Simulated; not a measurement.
# Sn8Lu8Ag8, r2SCAN: a self-consistent calculation at fixed positions

Program: an electronic-structure code (development build), plane waves with its own PAW datasets. The cell is disordered. It was generated, and needn't be a real material.

## Input

Lengths are in Å, energies in eV and positions fractional. Keys for the starting density, mixing and convergence are left out.

```yaml
crystal:
  lattice:
    - [10.195169, -1.09116, 0.5023]
    - [-0.39212, 7.689093, -0.899789]
    - [0.652648, -0.21225, 7.509961]
  atoms:
    - { symbol: Sn, position: [0.114524, 0.513839, 0.652171] }
    - { symbol: Sn, position: [0.160505, 0.05827, 0.112285] }
    - { symbol: Sn, position: [0.668125, 0.77782, 0.052511] }
    - { symbol: Sn, position: [0.963776, 0.792541, 0.711258] }
    - { symbol: Sn, position: [0.21514, 0.880364, 0.784562] }
    - { symbol: Sn, position: [0.558052, 0.063056, 0.048378] }
    - { symbol: Sn, position: [0.366736, 0.457195, 0.641221] }
    - { symbol: Sn, position: [0.754851, 0.147408, 0.789984] }
    - { symbol: Lu, position: [0.895816, 0.610693, 0.359903] }
    - { symbol: Lu, position: [0.880812, 0.503346, 0.933508] }
    - { symbol: Lu, position: [0.574059, 0.540352, 0.334359] }
    - { symbol: Lu, position: [0.044968, 0.17255, 0.816755] }
    - { symbol: Lu, position: [0.716341, 0.932667, 0.437969] }
    - { symbol: Lu, position: [0.444498, 0.099341, 0.600563] }
    - { symbol: Lu, position: [0.569217, 0.430161, 0.873832] }
    - { symbol: Lu, position: [0.328596, 0.774322, 0.086336] }
    - { symbol: Ag, position: [0.375408, 0.282016, 0.159603] }
    - { symbol: Ag, position: [0.334786, 0.726531, 0.470389] }
    - { symbol: Ag, position: [0.518404, 0.784723, 0.744268] }
    - { symbol: Ag, position: [0.801787, 0.201522, 0.159971] }
    - { symbol: Ag, position: [0.712441, 0.31706, 0.514987] }
    - { symbol: Ag, position: [0.194908, 0.216771, 0.453207] }
    - { symbol: Ag, position: [0.918282, 0.888515, 0.113956] }
    - { symbol: Ag, position: [0.141923, 0.453035, 0.193291] }
kpoints:
  mp_grid: { grid: [2, 3, 3], shift: [0.5, 0.5, 0.5] }
magnetization:
  spin_polarized: false
scf:
  occupations: { method: cold, width: 0.0292 }
  lower_state_search: "off"
hamiltonian:
  pseudopotentials: { kind: paw }
  xc: r2scan
basis:
  ecutwfc: 500
```

## Result

- Free energy: -227086.9582 eV per cell, -9461.9566 eV per atom (its zero depends on the PAW datasets)
- Energy extrapolated to zero smearing: -227086.9576 eV per cell
- Valence electrons: 464
- k-points at the start of the run: 9
- Spin: not polarised

Electrons near each atom are the smooth valence density's integral over a sphere (radii in Å: Sn 1.40, Lu 1.40, Ag 1.40). The spheres may overlap, only waves up to 11 Å⁻¹ are summed, and the values aren't ionic charges.

| Atom | Electrons |
|---|---|
| Sn 1 | 12.47 |
| Sn 2 | 12.54 |
| Sn 3 | 12.51 |
| Sn 4 | 12.50 |
| Sn 5 | 12.57 |
| Sn 6 | 12.49 |
| Sn 7 | 12.53 |
| Sn 8 | 12.54 |
| Lu 9 | 22.82 |
| Lu 10 | 22.93 |
| Lu 11 | 22.87 |
| Lu 12 | 22.91 |
| Lu 13 | 22.89 |
| Lu 14 | 22.82 |
| Lu 15 | 22.94 |
| Lu 16 | 22.80 |
| Ag 17 | 18.22 |
| Ag 18 | 18.22 |
| Ag 19 | 18.18 |
| Ag 20 | 18.15 |
| Ag 21 | 18.23 |
| Ag 22 | 18.19 |
| Ag 23 | 18.26 |
| Ag 24 | 18.01 |

Long-wave Fourier components of the smooth valence density, as the integral over the cell of the density times exp(-iG·r), in electrons:

| h k l | d, Å | Re | Im |
|---|---|---|---|
| 1 0 0 | 10.062 | -22.2 | 15.2 |
| 0 1 0 | 7.586 | -13.1 | -5.43 |
| 0 0 1 | 7.407 | 7.22 | -4.07 |
| 1 -1 0 | 6.526 | -1.31 | 0.80 |
| 1 0 1 | 6.328 | 34.9 | 1.94 |
| 1 1 0 | 5.678 | -0.49 | -11.1 |
| 0 1 -1 | 5.677 | -2.47 | -16.1 |
| 1 0 -1 | 5.659 | 16.7 | 11.3 |
| 1 -1 1 | 5.423 | 7.24 | -27.1 |
| 2 0 0 | 5.031 | -3.48 | 10.2 |
| 0 1 1 | 4.989 | 20.7 | 14.3 |
| 1 1 -1 | 4.574 | 5.57 | -42.8 |
| 2 -1 0 | 4.502 | 17.1 | -13.0 |
| 1 -1 -1 | 4.499 | -4.33 | 13.4 |

This state isn't known to be the ground state.
